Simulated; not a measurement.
# PrO3Ba, PBEsol +U with spin-orbit coupling: a self-consistent calculation at fixed positions

Program: an electronic-structure code (development build), plane waves with its own PAW datasets. The cell is a known structure type with other elements put in, at an estimated volume. It was generated, and needn't be a real material.

## Input

Lengths are in Å, energies in eV and positions fractional. Keys for the starting density, mixing and convergence are left out.

```yaml
crystal:
  lattice:
    - [4.54534741, 0.0, 0.0]
    - [0.0, 4.54534741, 0.0]
    - [0.0, 0.0, 4.54534741]
  atoms:
    - { symbol: Pr, position: [0.0, 0.0, 0.0] }
    - { symbol: O, position: [0.5, 0.0, 0.0] }
    - { symbol: O, position: [0.0, 0.5, 0.0] }
    - { symbol: O, position: [0.0, 0.0, 0.5] }
    - { symbol: Ba, position: [0.5, 0.5, 0.5] }
kpoints:
  mp_grid: { grid: [4, 4, 4], shift: [0.0, 0.0, 0.0] }
magnetization:
  noncollinear: true
  spin_orbit: true
scf:
  occupations: { method: fermi_dirac }
hamiltonian:
  pseudopotentials: { kind: paw_fr }
  xc: pbesol
  hubbard:
    projectors: all-electron-ortho-atomic
    sites: [{ species: Pr, l: f, u_eff: 6.77 }]
basis:
  ecutwfc: 420
```

## Result

- Free energy: -14401.3161 eV per cell, -2880.2632 eV per atom (its zero depends on the PAW datasets)
- Energy extrapolated to zero smearing: -14401.2913 eV per cell
- Valence electrons: 41
- k-points at the start of the run: 36 (the crystal's symmetry wasn't imposed)
- Spin: spinor wavefunctions, with every site's spin moment under 0.01 μB

Electrons near each atom are the smooth valence density's integral over a sphere (radii in Å: Pr 1.40, O 0.95, Ba 1.40). The spheres may overlap, only waves up to 11 Å⁻¹ are summed, and the values aren't ionic charges.

| Atom | Electrons |
|---|---|
| Pr 1 | 10.57 |
| O 2 | 5.58 |
| O 3 | 5.58 |
| O 4 | 5.58 |
| Ba 5 | 7.27 |

Eigenvalues of the Hubbard occupation matrices (spin and orbital together):

- Pr 1 4f: 0.00 0.00 0.02 0.02 0.02 0.02 0.02 0.02 0.04 0.04 0.05 0.05 0.85 0.85

Long-wave Fourier components of the smooth valence density, as its integral over the cell times exp(-iG·r), in electrons:

| h k l | d, Å | Re | Im |
|---|---|---|---|
| 0 0 1 | 4.545 | 8.11 | 0.00 |
| 0 1 0 | 4.545 | 8.11 | 0.00 |
| 1 0 0 | 4.545 | 8.11 | 0.00 |
| 0 1 1 | 3.214 | 5.17 | 0.00 |
| 0 1 -1 | 3.214 | 5.17 | 0.00 |
| 1 0 1 | 3.214 | 5.17 | 0.00 |
| 1 0 -1 | 3.214 | 5.17 | 0.00 |
| 1 1 0 | 3.214 | 5.17 | 0.00 |
| 1 -1 0 | 3.214 | 5.17 | 0.00 |
| 1 1 1 | 2.624 | -10.3 | 0.00 |
| 1 1 -1 | 2.624 | -10.4 | 0.00 |
| 1 -1 1 | 2.624 | -10.4 | 0.00 |
| 1 -1 -1 | 2.624 | -10.4 | 0.00 |
| 0 0 2 | 2.273 | 15.6 | 0.00 |

A later search on this cell and these settings reached a state 156 meV per atom lower, so the state above isn't the ground state. An open f shell has many self-consistent states, and a run often ends in a higher one.
